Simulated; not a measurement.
# Si4Os2Gd4, r2SCAN: a self-consistent calculation at fixed positions

Program: an electronic-structure code (development build), plane waves with its own PAW datasets. The cell is a known structure type with other elements put in, at an estimated volume. It was generated, and needn't be a real material.

## Input

Lengths are in Å, energies in eV and positions fractional. Keys for the starting density, mixing and convergence are left out.

```yaml
crystal:
  lattice:
    - [7.189402, 0.0, 0.0]
    - [0.0, 7.189402, 0.0]
    - [0.0, 0.0, 4.222923]
  atoms:
    - { symbol: Si, position: [0.12245, 0.62245, 0.5] }
    - { symbol: Si, position: [0.37755, 0.12245, 0.5] }
    - { symbol: Si, position: [0.87755, 0.37755, 0.5] }
    - { symbol: Si, position: [0.62245, 0.87755, 0.5] }
    - { symbol: Os, position: [0.0, 0.0, 0.5] }
    - { symbol: Os, position: [0.5, 0.5, 0.5] }
    - { symbol: Gd, position: [0.17746, 0.32254, 0.0] }
    - { symbol: Gd, position: [0.67746, 0.17746, 0.0] }
    - { symbol: Gd, position: [0.82254, 0.67746, 0.0] }
    - { symbol: Gd, position: [0.32254, 0.82254, 0.0] }
kpoints:
  mp_grid: { grid: [3, 3, 4], shift: [0.0, 0.0, 0.5] }
magnetization:
  spin_polarized: false
scf:
  occupations: { method: fermi_dirac, width: 0.0631 }
  lower_state_search: standard
hamiltonian:
  pseudopotentials: { kind: paw }
  xc: r2scan
basis:
  ecutwfc: 500
```

## Result

- Free energy: -62708.5365 eV per cell, -6270.8537 eV per atom (its zero depends on the PAW datasets)
- Energy extrapolated to zero smearing: -62708.3933 eV per cell
- Valence electrons: 120
- k-points at the start of the run: 6
- Spin: not polarised

Electrons near each atom are the smooth valence density's integral over a sphere (radii in Å: Si 1.40, Os 1.40, Gd 1.40). The spheres may overlap, only waves up to 11 Å⁻¹ are summed, and the values aren't ionic charges.

| Atom | Electrons |
|---|---|
| Si 1 | 3.37 |
| Si 2 | 3.37 |
| Si 3 | 3.37 |
| Si 4 | 3.37 |
| Os 5 | 14.47 |
| Os 6 | 14.47 |
| Gd 7 | 15.84 |
| Gd 8 | 15.84 |
| Gd 9 | 15.84 |
| Gd 10 | 15.84 |

Long-wave Fourier components of the smooth valence density, as its integral over the cell times exp(-iG·r), in electrons:

| h k l | d, Å | Re | Im |
|---|---|---|---|
| 1 1 0 | 5.084 | 9.52 | 0.00 |
| 1 -1 0 | 5.084 | 9.52 | 0.00 |
| 0 0 1 | 4.223 | 20.8 | 0.00 |
| 0 2 0 | 3.595 | -7.75 | 0.00 |
| 2 0 0 | 3.595 | -7.75 | 0.00 |
| 1 1 1 | 3.248 | -25.5 | 0.00 |
| 1 1 -1 | 3.248 | -25.5 | 0.00 |
| 1 -1 1 | 3.248 | -25.5 | 0.00 |
| 1 -1 -1 | 3.248 | -25.5 | 0.00 |
| 1 2 0 | 3.215 | 27.9 | 0.00 |
| 1 -2 0 | 3.215 | -27.9 | 0.00 |
| 2 1 0 | 3.215 | -27.9 | 0.00 |
| 2 -1 0 | 3.215 | 27.9 | 0.00 |
| 0 2 1 | 2.737 | -40.0 | 0.00 |

A later search on this cell and these settings reached a state 1.2 meV per atom lower, so the state above isn't the ground state.
